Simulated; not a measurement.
# FCs2, r2SCAN: a self-consistent calculation at fixed positions

Program: an electronic-structure code (development build), plane waves with its own PAW datasets. The system is an isolated atom, molecule or cluster in a periodic box.

## Input

Lengths are in Å, energies in eV and positions fractional. Keys for the starting density, mixing and convergence are left out.

```yaml
crystal:
  lattice:
    - [13.314213, 0.0, 0.0]
    - [0.0, 14.602019, 0.0]
    - [0.0, 0.0, 12.459928]
  atoms:
    - { symbol: F, position: [0.416734858, 0.440615926, 0.554692745] }
    - { symbol: Cs, position: [0.583265142, 0.379981466, 0.445307255] }
    - { symbol: Cs, position: [0.50258882, 0.620018534, 0.501105329] }
kpoints:
  mp_grid: { grid: [1, 1, 1], shift: [0.0, 0.0, 0.0] }
magnetization:
  spin_polarized: false
scf:
  occupations: { method: gaussian, width: 0.016 }
  lower_state_search: "off"
hamiltonian:
  pseudopotentials: { kind: paw }
  xc: r2scan
total_charge: 1
basis:
  ecutwfc: 500
```

## Result

- Free energy: -12180.5394 eV per cell, -4060.1798 eV per atom (its zero depends on the PAW datasets)
- Energy extrapolated to zero smearing: -12180.5394 eV per cell
- Valence electrons: 24
- k-points at the start of the run: 1
- Spin: not polarised

Electrons near each atom are the smooth valence density's integral over a sphere (radii in Å: F 0.96, Cs 1.40). The spheres may overlap, only waves up to 11 Å⁻¹ are summed, and the values aren't ionic charges.

| Atom | Electrons |
|---|---|
| F 1 | 6.66 |
| Cs 2 | 6.67 |
| Cs 3 | 6.66 |

Long-wave Fourier components of the smooth valence density, as its integral over the cell times exp(-iG·r), in electrons:

| h k l | d, Å | Re | Im |
|---|---|---|---|
| 0 1 0 | 14.602 | -18.5 | -2.78 |
| 1 0 0 | 13.314 | -21.0 | 0.26 |
| 0 0 1 | 12.460 | -22.1 | -0.03 |
| 1 1 0 | 9.838 | 17.3 | 2.32 |
| 1 -1 0 | 9.838 | 15.1 | -1.03 |
| 0 1 1 | 9.478 | 16.2 | 1.73 |
| 0 1 -1 | 9.478 | 17.8 | 2.80 |
| 1 0 1 | 9.098 | 21.9 | -0.17 |
| 1 0 -1 | 9.098 | 16.9 | -0.05 |
| 1 1 1 | 7.721 | -17.2 | -2.72 |
| 1 1 -1 | 7.721 | -14.4 | -1.20 |
| 1 -1 1 | 7.721 | -16.7 | 2.39 |
| 1 -1 -1 | 7.721 | -11.3 | -1.19 |
| 0 2 0 | 7.301 | 6.30 | 4.99 |

This state isn't known to be the ground state.
